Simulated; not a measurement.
# Rb3Cl6Sc, r2SCAN: a self-consistent calculation at fixed positions

Program: an electronic-structure code (development build), plane waves with its own PAW datasets. The cell is a crystal's, with a point defect. It was generated, and needn't be a real material.

## Input

Lengths are in Å, energies in eV and positions fractional. Keys for the starting density, mixing and convergence are left out.

```yaml
crystal:
  lattice:
    - [0.000588, 5.249188, 5.251644]
    - [5.260735, 0.002553, 5.249679]
    - [5.250981, 5.237469, 0.012307]
  atoms:
    - { symbol: Rb, position: [0.246539, 0.226863, 0.246038] }
    - { symbol: Rb, position: [0.76554, 0.728544, 0.762269] }
    - { symbol: Rb, position: [0.525502, 0.509812, 0.471787] }
    - { symbol: Cl, position: [0.184002, 0.768831, 0.782018] }
    - { symbol: Cl, position: [0.765004, 0.234281, 0.747817] }
    - { symbol: Cl, position: [0.786483, 0.229116, 0.229513] }
    - { symbol: Sc, position: [0.206224, 0.787131, 0.235004] }
    - { symbol: Cl, position: [0.776578, 0.775171, 0.230787] }
    - { symbol: Cl, position: [0.218925, 0.200532, 0.774006] }
    - { symbol: Cl, position: [0.988359, 0.015257, 0.99395] }
kpoints:
  mp_grid: { grid: [3, 3, 3], shift: [0.0, 0.0, 0.5] }
magnetization:
  spin_polarized: false
scf:
  occupations: { method: fermi_dirac }
  lower_state_search: "off"
hamiltonian:
  pseudopotentials: { kind: paw }
  xc: r2scan
basis:
  ecutwfc: 500
```

## Result

- Free energy: -18481.5410 eV per cell, -1848.1541 eV per atom (its zero depends on the PAW datasets)
- Energy extrapolated to zero smearing: -18481.3947 eV per cell
- Valence electrons: 80
- k-points at the start of the run: 14
- Spin: not polarised

Electrons near each atom are the smooth valence density's integral over a sphere (radii in Å: Rb 1.40, Cl 1.28, Sc 1.40). The spheres may overlap, only waves up to 11 Å⁻¹ are summed, and the values aren't ionic charges.

| Atom | Electrons |
|---|---|
| Rb 1 | 7.44 |
| Rb 2 | 7.44 |
| Rb 3 | 7.63 |
| Cl 4 | 6.24 |
| Cl 5 | 6.29 |
| Cl 6 | 6.29 |
| Sc 7 | 9.41 |
| Cl 8 | 6.24 |
| Cl 9 | 6.24 |
| Cl 10 | 6.45 |

Long-wave Fourier components of the smooth valence density, as its integral over the cell times exp(-iG·r), in electrons:

| h k l | d, Å | Re | Im |
|---|---|---|---|
| 1 1 1 | 6.065 | 1.01 | -2.31 |
| 1 0 0 | 6.064 | 8.58 | -0.68 |
| 0 1 0 | 6.061 | 5.68 | 2.89 |
| 0 0 1 | 6.046 | 3.84 | -4.04 |
| 0 1 1 | 5.256 | 13.5 | -0.59 |
| 1 1 0 | 5.245 | 14.1 | -2.34 |
| 1 0 1 | 5.242 | 7.95 | -0.60 |
| 1 2 1 | 3.716 | 14.7 | -0.68 |
| 1 -1 0 | 3.715 | 9.57 | -5.69 |
| 2 1 1 | 3.713 | 8.87 | -2.37 |
| 1 0 -1 | 3.709 | 14.9 | -2.15 |
| 1 1 2 | 3.708 | 7.85 | -0.28 |
| 0 1 -1 | 3.703 | 8.94 | 1.65 |
| 0 2 1 | 3.170 | 1.25 | 2.04 |

This state isn't known to be the ground state.
